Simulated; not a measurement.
# O6Tl2Pd2, PBE: a self-consistent calculation at fixed positions

Program: an electronic-structure code (development build), plane waves with its own PAW datasets. The cell is a known structure type with other elements put in, then strained and with its atoms displaced. It was generated, and needn't be a real material.

## Input

Lengths are in Å, energies in eV and positions fractional. Keys for the starting density, mixing and convergence are left out.

```yaml
crystal:
  lattice:
    - [2.632751, -5.045441, -0.008054]
    - [-0.012832, 3.195652, -4.681203]
    - [3.497463, 5.035499, 0.018057]
  atoms:
    - { symbol: O, position: [0.543566, 0.795019, 0.648537] }
    - { symbol: O, position: [0.232841, 0.098504, 0.673992] }
    - { symbol: O, position: [0.944112, 0.450303, 0.678846] }
    - { symbol: O, position: [0.477093, 0.220864, 0.30911] }
    - { symbol: O, position: [0.808585, 0.942309, 0.327513] }
    - { symbol: O, position: [0.068672, 0.535401, 0.295578] }
    - { symbol: Tl, position: [0.159721, 0.829796, 0.447661] }
    - { symbol: Tl, position: [0.862582, 0.114005, 0.588713] }
    - { symbol: Pd, position: [0.385887, 0.654183, 0.093236] }
    - { symbol: Pd, position: [0.630145, 0.351548, 0.955653] }
kpoints:
  mp_grid: { grid: [4, 4, 4], shift: [0.0, 0.0, 0.0] }
magnetization:
  spin_polarized: false
scf:
  occupations: { method: fermi_dirac }
  lower_state_search: "off"
hamiltonian:
  pseudopotentials: { kind: paw }
  xc: pbe
basis:
  ecutwfc: 420
```

## Result

- Free energy: -40219.1850 eV per cell, -4021.9185 eV per atom (its zero depends on the PAW datasets)
- Energy extrapolated to zero smearing: -40219.0097 eV per cell
- Valence electrons: 98
- k-points at the start of the run: 36
- Spin: not polarised

Electrons near each atom are the smooth valence density's integral over a sphere (radii in Å: O 0.95, Tl 1.40, Pd 1.40). The spheres may overlap, only waves up to 11 Å⁻¹ are summed, and the values aren't ionic charges.

| Atom | Electrons |
|---|---|
| O 1 | 5.72 |
| O 2 | 5.55 |
| O 3 | 5.58 |
| O 4 | 5.49 |
| O 5 | 5.55 |
| O 6 | 5.53 |
| Tl 7 | 11.82 |
| Tl 8 | 12.16 |
| Pd 9 | 16.72 |
| Pd 10 | 16.70 |

Long-wave Fourier components of the smooth valence density, as its integral over the cell times exp(-iG·r), in electrons:

| h k l | d, Å | Re | Im |
|---|---|---|---|
| 0 0 1 | 5.186 | -5.06 | -3.12 |
| 1 0 0 | 4.694 | -7.88 | 0.20 |
| 0 1 0 | 4.689 | -3.83 | 0.61 |
| 1 -1 -1 | 4.687 | -2.30 | -5.39 |
| 1 0 -1 | 4.170 | -16.6 | -1.32 |
| 1 -1 0 | 4.160 | -12.1 | 2.13 |
| 0 1 1 | 4.142 | -13.0 | 0.53 |
| 0 1 -1 | 3.057 | -32.1 | -6.70 |
| 1 0 1 | 3.048 | -30.5 | 5.68 |
| 1 -1 -2 | 3.048 | -29.6 | -4.95 |
| 2 -1 -1 | 2.845 | 22.6 | 1.13 |
| 1 1 0 | 2.841 | 22.1 | 0.70 |
| 1 -2 -1 | 2.834 | 21.7 | -0.65 |
| 1 0 -2 | 2.635 | -1.32 | -0.18 |

This state isn't known to be the ground state.
